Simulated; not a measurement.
# Zn2CuAs2O8, r2SCAN: a self-consistent calculation at fixed positions

Program: an electronic-structure code (development build), plane waves with its own PAW datasets. The cell matches entry 9008183 of the Crystallography Open Database, at 1.029 times its volume per atom.

## Input

Lengths are in Å, energies in eV and positions fractional. Keys for the starting density, mixing and convergence are left out.

```yaml
crystal:
  lattice:
    - [5.13819647, 0.0, 0.0]
    - [0.47531851, 6.7973191, 0.0]
    - [-2.04742492, -1.77884564, 4.61174837]
  atoms:
    - { symbol: Zn, position: [0.2285, 0.1858, 0.7347] }
    - { symbol: Zn, position: [0.7715, 0.8142, 0.2653] }
    - { symbol: Cu, position: [0.5, 0.5, 0.5] }
    - { symbol: As, position: [0.8652, 0.275, 0.1384] }
    - { symbol: As, position: [0.1348, 0.725, 0.8616] }
    - { symbol: O, position: [0.1774, 0.3353, 0.1255] }
    - { symbol: O, position: [0.8226, 0.6647, 0.8745] }
    - { symbol: O, position: [0.9097, 0.1217, 0.3352] }
    - { symbol: O, position: [0.0903, 0.8783, 0.6648] }
    - { symbol: O, position: [0.6455, 0.1573, 0.8019] }
    - { symbol: O, position: [0.3545, 0.8427, 0.1981] }
    - { symbol: O, position: [0.728, 0.5055, 0.292] }
    - { symbol: O, position: [0.272, 0.4945, 0.708] }
kpoints:
  mp_grid: { grid: [4, 3, 4], shift: [0.5, 0.0, 0.0] }
magnetization:
  spin_polarized: false
scf:
  occupations: { method: fermi_dirac }
  lower_state_search: "off"
hamiltonian:
  pseudopotentials: { kind: paw }
  xc: r2scan
basis:
  ecutwfc: 500
```

## Result

- Free energy: -27557.1439 eV per cell, -2119.7803 eV per atom (its zero depends on the PAW datasets)
- Energy extrapolated to zero smearing: -27557.0813 eV per cell
- Valence electrons: 121
- k-points at the start of the run: 24
- Spin: not polarised

Electrons near each atom are the smooth valence density's integral over a sphere (radii in Å: Zn 1.40, Cu 1.40, As 1.40, O 0.95). The spheres may overlap, only waves up to 11 Å⁻¹ are summed, and the values aren't ionic charges.

| Atom | Electrons |
|---|---|
| Zn 1 | 11.32 |
| Zn 2 | 11.32 |
| Cu 3 | 18.83 |
| As 4 | 16.79 |
| As 5 | 16.79 |
| O 6 | 5.80 |
| O 7 | 5.80 |
| O 8 | 5.84 |
| O 9 | 5.84 |
| O 10 | 5.83 |
| O 11 | 5.83 |
| O 12 | 5.81 |
| O 13 | 5.81 |

Long-wave Fourier components of the smooth valence density, as its integral over the cell times exp(-iG·r), in electrons:

| h k l | d, Å | Re | Im |
|---|---|---|---|
| 0 1 0 | 6.342 | -15.9 | 0.00 |
| 1 0 0 | 4.733 | 7.78 | 0.00 |
| 0 0 1 | 4.612 | -0.26 | 0.00 |
| 0 1 -1 | 4.599 | 14.2 | 0.00 |
| 1 0 -1 | 4.208 | -9.64 | 0.00 |
| 1 1 -1 | 4.018 | 7.37 | 0.00 |
| 1 -1 0 | 3.943 | 14.5 | 0.00 |
| 1 1 0 | 3.658 | 17.9 | 0.00 |
| 0 1 1 | 3.219 | 6.41 | 0.00 |
| 0 2 -1 | 3.207 | -55.5 | 0.00 |
| 0 2 0 | 3.171 | -14.7 | 0.00 |
| 1 -1 -1 | 3.151 | -46.0 | 0.00 |
| 1 2 -1 | 2.922 | 20.6 | 0.00 |
| 1 -1 1 | 2.864 | -9.91 | 0.00 |

This state isn't known to be the ground state.
